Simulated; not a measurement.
# F6CrZn, r2SCAN: a self-consistent calculation at fixed positions

Program: an electronic-structure code (development build), plane waves with its own PAW datasets. The cell is a known structure type with other elements put in, at an estimated volume. It was generated, and needn't be a real material.

## Input

Lengths are in Å, energies in eV and positions fractional. Keys for the starting density, mixing and convergence are left out.

```yaml
crystal:
  lattice:
    - [2.47542197, 4.28755072, 0.0]
    - [-2.47542197, 4.28755072, 0.0]
    - [0.0, -2.85836782, 4.56410827]
  atoms:
    - { symbol: F, position: [0.244, 0.624, 0.775] }
    - { symbol: F, position: [0.907, 0.244, 0.775] }
    - { symbol: F, position: [0.624, 0.907, 0.775] }
    - { symbol: F, position: [0.756, 0.376, 0.225] }
    - { symbol: F, position: [0.093, 0.756, 0.225] }
    - { symbol: F, position: [0.376, 0.093, 0.225] }
    - { symbol: Cr, position: [0.0, 0.0, 0.0] }
    - { symbol: Zn, position: [0.5, 0.5, 0.5] }
kpoints:
  mp_grid: { grid: [5, 5, 4], shift: [0.0, 0.0, 0.0] }
magnetization:
  spin_polarized: false
scf:
  occupations: { method: fermi_dirac }
  lower_state_search: "off"
hamiltonian:
  pseudopotentials: { kind: paw }
  xc: r2scan
basis:
  ecutwfc: 500
```

## Result

- Free energy: -11569.4475 eV per cell, -1446.1809 eV per atom (its zero depends on the PAW datasets)
- Energy extrapolated to zero smearing: -11569.2673 eV per cell
- Valence electrons: 68
- k-points at the start of the run: 51
- Spin: not polarised

Electrons near each atom are the smooth valence density's integral over a sphere (radii in Å: F 0.96, Cr 1.40, Zn 1.40). The spheres may overlap, only waves up to 11 Å⁻¹ are summed, and the values aren't ionic charges.

| Atom | Electrons |
|---|---|
| F 1 | 6.74 |
| F 2 | 6.74 |
| F 3 | 6.74 |
| F 4 | 6.74 |
| F 5 | 6.74 |
| F 6 | 6.74 |
| Cr 7 | 14.87 |
| Zn 8 | 11.26 |

Long-wave Fourier components of the smooth valence density, as its integral over the cell times exp(-iG·r), in electrons:

| h k l | d, Å | Re | Im |
|---|---|---|---|
| 0 0 1 | 4.564 | 7.27 | 0.00 |
| 0 1 0 | 4.092 | 3.15 | 0.00 |
| 1 0 0 | 4.092 | 3.15 | 0.00 |
| 1 1 -1 | 4.092 | 3.15 | 0.00 |
| 0 1 -1 | 3.634 | 22.4 | 0.00 |
| 1 0 -1 | 3.634 | 22.4 | 0.00 |
| 1 1 0 | 3.634 | 22.4 | 0.00 |
| 0 1 1 | 2.675 | 13.9 | 0.00 |
| 1 0 1 | 2.675 | 13.9 | 0.00 |
| 1 1 -2 | 2.675 | 13.9 | 0.00 |
| 1 -1 0 | 2.475 | 1.43 | 0.00 |
| 1 2 -1 | 2.475 | 1.43 | 0.00 |
| 2 1 -1 | 2.475 | 1.43 | 0.00 |
| 0 1 -2 | 2.308 | -0.42 | 0.00 |

This state isn't known to be the ground state.
